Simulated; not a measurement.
# Rb2SnI6, PBE: a self-consistent calculation at fixed positions

Program: an electronic-structure code (development build), plane waves with its own PAW datasets. The cell is a known structure type with other elements put in, at an estimated volume. It was generated, and needn't be a real material.

## Input

Lengths are in Å, energies in eV and positions fractional. Keys for the starting density, mixing and convergence are left out.

```yaml
crystal:
  lattice:
    - [0.0, 5.646082, 5.646082]
    - [5.646082, 0.0, 5.646082]
    - [5.646082, 5.646082, 0.0]
  atoms:
    - { symbol: Rb, position: [0.25, 0.25, 0.25], spin: 0.1111 }
    - { symbol: Rb, position: [0.75, 0.75, 0.75], spin: 0.1111 }
    - { symbol: Sn, position: [0.0, 0.0, 0.0], spin: 0.1111 }
    - { symbol: I, position: [0.76, 0.24, 0.24], spin: 0.1111 }
    - { symbol: I, position: [0.24, 0.76, 0.24], spin: 0.1111 }
    - { symbol: I, position: [0.24, 0.76, 0.76], spin: 0.1111 }
    - { symbol: I, position: [0.76, 0.24, 0.76], spin: 0.1111 }
    - { symbol: I, position: [0.24, 0.24, 0.76], spin: 0.1111 }
    - { symbol: I, position: [0.76, 0.76, 0.24], spin: 0.1111 }
kpoints:
  mp_grid: { grid: [3, 3, 3], shift: [0.0, 0.0, 0.0] }
magnetization:
  spin_polarized: true
scf:
  occupations: { method: fermi_dirac, width: 0.0622 }
hamiltonian:
  pseudopotentials: { kind: paw }
  xc: pbe
basis:
  ecutwfc: 420
total_charge: 1.0
```

## Result

- Free energy: -57648.2801 eV per cell, -6405.3645 eV per atom (its zero depends on the PAW datasets)
- Energy extrapolated to zero smearing: -57648.2377 eV per cell
- Valence electrons: 133
- k-points at the start of the run: 4
- Spin: collinear, with every site's spin moment under 0.01 μB

Electrons near each atom are the smooth valence density's integral over a sphere (radii in Å: Rb 1.40, Sn 1.40, I 1.40). The spheres may overlap, only waves up to 11 Å⁻¹ are summed, and the values aren't ionic charges.

| Atom | Electrons |
|---|---|
| Rb 1 | 7.43 |
| Rb 2 | 7.43 |
| Sn 3 | 12.36 |
| I 4 | 15.09 |
| I 5 | 15.09 |
| I 6 | 15.09 |
| I 7 | 15.09 |
| I 8 | 15.09 |
| I 9 | 15.09 |

Long-wave Fourier components of the smooth valence density, as its integral over the cell times exp(-iG·r), in electrons:

| h k l | d, Å | Re | Im |
|---|---|---|---|
| 0 0 1 | 6.519 | 17.7 | 0.00 |
| 0 1 0 | 6.519 | 17.7 | 0.00 |
| 1 0 0 | 6.519 | 17.7 | 0.00 |
| 1 1 1 | 6.519 | 17.7 | 0.00 |
| 0 1 1 | 5.646 | 26.8 | 0.00 |
| 1 0 1 | 5.646 | 26.8 | 0.00 |
| 1 1 0 | 5.646 | 26.8 | 0.00 |
| 1 2 1 | 3.992 | -3.55 | 0.00 |
| 2 1 1 | 3.992 | -3.55 | 0.00 |
| 0 1 -1 | 3.992 | -3.55 | 0.00 |
| 1 0 -1 | 3.992 | -3.55 | 0.00 |
| 1 1 2 | 3.992 | -3.55 | 0.00 |
| 1 -1 0 | 3.992 | -3.55 | 0.00 |
| 0 1 2 | 3.405 | 7.54 | 0.00 |

This state isn't known to be the ground state.
